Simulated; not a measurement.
# Lu2P2O8, PBE: a self-consistent calculation at fixed positions

Program: an electronic-structure code (development build), plane waves with its own PAW datasets. The cell is strained, with displaced atoms. It was generated, and needn't be a real material.

## Input

Lengths are in Å, energies in eV and positions fractional. Keys for the starting density, mixing and convergence are left out.

```yaml
crystal:
  lattice:
    - [-3.262362, 3.329783, 2.983976]
    - [3.263494, -3.304097, 2.955989]
    - [3.335349, 3.377084, -2.954699]
  atoms:
    - { symbol: Lu, position: [0.874171, 0.141085, 0.754782] }
    - { symbol: Lu, position: [0.146106, 0.897481, 0.280178] }
    - { symbol: P, position: [0.631609, 0.396884, 0.257956] }
    - { symbol: P, position: [0.371042, 0.625129, 0.750823] }
    - { symbol: O, position: [0.645062, 0.233114, 0.428359] }
    - { symbol: O, position: [0.201706, 0.267589, 0.559757] }
    - { symbol: O, position: [0.27933, 0.226552, 0.077658] }
    - { symbol: O, position: [0.223619, 0.649687, 0.911149] }
    - { symbol: O, position: [0.358288, 0.780417, 0.572582] }
    - { symbol: O, position: [0.770624, 0.332242, 0.065985] }
    - { symbol: O, position: [0.725606, 0.800323, 0.921651] }
    - { symbol: O, position: [0.774055, 0.700476, 0.402621] }
kpoints:
  mp_grid: { grid: [4, 4, 4], shift: [0.5, 0.0, 0.5] }
magnetization:
  spin_polarized: false
scf:
  occupations: { method: fermi_dirac }
  lower_state_search: "off"
hamiltonian:
  pseudopotentials: { kind: paw }
  xc: pbe
basis:
  ecutwfc: 420
```

## Result

- Free energy: -35528.5134 eV per cell, -2960.7095 eV per atom (its zero depends on the PAW datasets)
- Energy extrapolated to zero smearing: -35528.5134 eV per cell
- Valence electrons: 108
- k-points at the start of the run: 32
- Spin: not polarised

Electrons near each atom are the smooth valence density's integral over a sphere (radii in Å: Lu 1.40, P 1.39, O 0.95). The spheres may overlap, only waves up to 11 Å⁻¹ are summed, and the values aren't ionic charges.

| Atom | Electrons |
|---|---|
| Lu 1 | 23.12 |
| Lu 2 | 23.17 |
| P 3 | 11.04 |
| P 4 | 10.43 |
| O 5 | 6.01 |
| O 6 | 5.95 |
| O 7 | 5.91 |
| O 8 | 6.12 |
| O 9 | 6.02 |
| O 10 | 5.98 |
| O 11 | 5.89 |
| O 12 | 6.18 |

Long-wave Fourier components of the smooth valence density, as its integral over the cell times exp(-iG·r), in electrons:

| h k l | d, Å | Re | Im |
|---|---|---|---|
| 0 0 1 | 4.755 | -3.48 | -0.04 |
| 1 -1 0 | 4.652 | -1.29 | 0.41 |
| 1 0 0 | 4.465 | 18.5 | -1.34 |
| 0 1 -1 | 4.427 | -20.4 | -0.51 |
| 0 1 0 | 4.415 | 21.0 | -4.17 |
| 1 0 -1 | 4.414 | 19.6 | 1.68 |
| 1 -1 1 | 3.353 | -47.6 | 1.13 |
| 1 -1 -1 | 3.299 | 46.9 | 8.81 |
| 1 1 -1 | 2.970 | 1.12 | 1.67 |
| 1 0 1 | 2.698 | -14.2 | 5.21 |
| 0 1 -2 | 2.680 | -6.40 | -3.46 |
| 0 1 1 | 2.672 | 9.49 | -3.83 |
| 1 0 -2 | 2.664 | -13.1 | -4.32 |
| 2 -1 0 | 2.659 | -12.8 | 0.44 |

This state isn't known to be the ground state.
